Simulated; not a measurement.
# ReBr6K2, RPBE +U: a self-consistent calculation at fixed positions

Program: an electronic-structure code (development build), plane waves with its own PAW datasets. The cell is strained, with displaced atoms. It was generated, and needn't be a real material.

## Input

Lengths are in Å, energies in eV and positions fractional. Keys for the starting density, mixing and convergence are left out.

```yaml
crystal:
  lattice:
    - [0.094728, 5.38329, 4.987556]
    - [5.278478, 0.100839, 4.981444]
    - [5.198657, 5.297358, 0.18066]
  atoms:
    - { symbol: Re, position: [0.007543, 0.9784, 0.994771] }
    - { symbol: Br, position: [0.763188, 0.251789, 0.238407] }
    - { symbol: Br, position: [0.223842, 0.771136, 0.25768] }
    - { symbol: Br, position: [0.219147, 0.768391, 0.77088] }
    - { symbol: Br, position: [0.780139, 0.227062, 0.752813] }
    - { symbol: Br, position: [0.237955, 0.240772, 0.758041] }
    - { symbol: Br, position: [0.756814, 0.763204, 0.255544] }
    - { symbol: K, position: [0.25874, 0.244874, 0.238755] }
    - { symbol: K, position: [0.744603, 0.740881, 0.763567] }
kpoints:
  mp_grid: { grid: [3, 3, 3], shift: [0.0, 0.5, 0.5] }
magnetization:
  spin_polarized: false
scf:
  occupations: { method: fermi_dirac, width: 0.1471 }
  lower_state_search: "off"
hamiltonian:
  pseudopotentials: { kind: paw }
  xc: rpbe
  hubbard:
    projectors: all-electron-ortho-atomic
    sites: [{ species: Re, l: d, u_eff: 1.66 }]
basis:
  ecutwfc: 420
```

## Result

- Free energy: -30707.1884 eV per cell, -3411.9098 eV per atom (its zero depends on the PAW datasets)
- Energy extrapolated to zero smearing: -30706.9485 eV per cell
- Valence electrons: 75
- k-points at the start of the run: 14
- Spin: not polarised

Electrons near each atom are the smooth valence density's integral over a sphere (radii in Å: Re 1.40, Br 1.40, K 1.40). The spheres may overlap, only waves up to 11 Å⁻¹ are summed, and the values aren't ionic charges.

| Atom | Electrons |
|---|---|
| Re 1 | 13.90 |
| Br 2 | 6.12 |
| Br 3 | 6.14 |
| Br 4 | 6.33 |
| Br 5 | 6.18 |
| Br 6 | 6.19 |
| Br 7 | 6.29 |
| K 8 | 7.80 |
| K 9 | 7.80 |

Eigenvalues of the Hubbard occupation matrices (for one spin):

- Re 1 5d: 0.44 0.47 0.53 0.68 0.78

Long-wave Fourier components of the smooth valence density, as the integral over the cell of the density times exp(-iG·r), in electrons:

| h k l | d, Å | Re | Im |
|---|---|---|---|
| 1 1 1 | 6.057 | 14.1 | 1.27 |
| 1 0 0 | 5.904 | 16.1 | -0.45 |
| 0 1 0 | 5.898 | 15.2 | 1.50 |
| 0 0 1 | 5.769 | 14.6 | 0.28 |
| 1 0 1 | 5.287 | 8.48 | 0.56 |
| 0 1 1 | 5.189 | 8.23 | 1.60 |
| 1 1 0 | 4.890 | 8.14 | 0.37 |
| 1 1 2 | 3.707 | 13.5 | 2.25 |
| 1 -1 0 | 3.700 | 14.0 | -3.03 |
| 2 1 1 | 3.657 | 13.9 | 1.64 |
| 1 2 1 | 3.622 | 13.4 | 4.26 |
| 0 1 -1 | 3.526 | 13.4 | 0.81 |
| 1 0 -1 | 3.499 | 13.4 | -1.70 |
| 2 1 2 | 3.205 | 9.08 | 0.98 |

This state isn't known to be the ground state.
